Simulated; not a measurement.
# Lu4In4Rh4, BLYP: a self-consistent calculation at fixed positions

Program: an electronic-structure code (development build), plane waves with its own PAW datasets. The cell matches entry 1534746 of the Crystallography Open Database, at 1.018 times its volume per atom.

## Input

Lengths are in Å, energies in eV and positions fractional. Keys for the starting density, mixing and convergence are left out.

```yaml
crystal:
  lattice:
    - [6.943876, 0.0, 0.0]
    - [0.0, 4.155663, 0.0]
    - [0.0, 0.0, 8.532227]
  atoms:
    - { symbol: Lu, position: [0.03837, 0.25, 0.82488] }
    - { symbol: Lu, position: [0.46163, 0.75, 0.32488] }
    - { symbol: Lu, position: [0.53837, 0.25, 0.67512] }
    - { symbol: Lu, position: [0.96163, 0.75, 0.17512] }
    - { symbol: In, position: [0.14215, 0.25, 0.44103] }
    - { symbol: In, position: [0.35785, 0.75, 0.94103] }
    - { symbol: In, position: [0.64215, 0.25, 0.05897] }
    - { symbol: In, position: [0.85785, 0.75, 0.55897] }
    - { symbol: Rh, position: [0.74589, 0.25, 0.36541] }
    - { symbol: Rh, position: [0.75411, 0.75, 0.86541] }
    - { symbol: Rh, position: [0.24589, 0.25, 0.13459] }
    - { symbol: Rh, position: [0.25411, 0.75, 0.63459] }
kpoints:
  mp_grid: { grid: [3, 4, 2], shift: [0.5, 0.0, 0.0] }
magnetization:
  spin_polarized: false
scf:
  occupations: { method: fermi_dirac }
  lower_state_search: "off"
hamiltonian:
  pseudopotentials: { kind: paw }
  xc: blyp
basis:
  ecutwfc: 420
```

## Result

- Free energy: -107155.8528 eV per cell, -8929.6544 eV per atom (its zero depends on the PAW datasets)
- Energy extrapolated to zero smearing: -107155.7550 eV per cell
- Valence electrons: 220
- k-points at the start of the run: 12
- Spin: not polarised

Electrons near each atom are the smooth valence density's integral over a sphere (radii in Å: Lu 1.40, In 1.40, Rh 1.40). The spheres may overlap, only waves up to 11 Å⁻¹ are summed, and the values aren't ionic charges.

| Atom | Electrons |
|---|---|
| Lu 1 | 22.89 |
| Lu 2 | 22.89 |
| Lu 3 | 22.89 |
| Lu 4 | 22.89 |
| In 5 | 11.70 |
| In 6 | 11.70 |
| In 7 | 11.70 |
| In 8 | 11.70 |
| Rh 9 | 16.38 |
| Rh 10 | 16.38 |
| Rh 11 | 16.38 |
| Rh 12 | 16.38 |

Long-wave Fourier components of the smooth valence density, as its integral over the cell times exp(-iG·r), in electrons:

| h k l | d, Å | Re | Im |
|---|---|---|---|
| 1 0 1 | 5.386 | 14.2 | 0.00 |
| 1 0 -1 | 5.386 | 14.2 | 0.00 |
| 0 0 2 | 4.266 | -25.6 | 0.00 |
| 0 1 1 | 3.736 | 17.7 | 0.00 |
| 0 1 -1 | 3.736 | -17.7 | 0.00 |
| 1 0 2 | 3.635 | -16.1 | 0.00 |
| 1 0 -2 | 3.635 | 16.1 | 0.00 |
| 2 0 0 | 3.472 | 10.2 | 0.00 |
| 1 1 1 | 3.290 | -14.7 | 0.00 |
| 1 1 -1 | 3.290 | -14.7 | 0.00 |
| 1 -1 1 | 3.290 | 14.7 | 0.00 |
| 1 -1 -1 | 3.290 | 14.7 | 0.00 |
| 2 0 1 | 3.216 | 16.3 | 0.00 |
| 2 0 -1 | 3.216 | -16.3 | 0.00 |

This state isn't known to be the ground state.
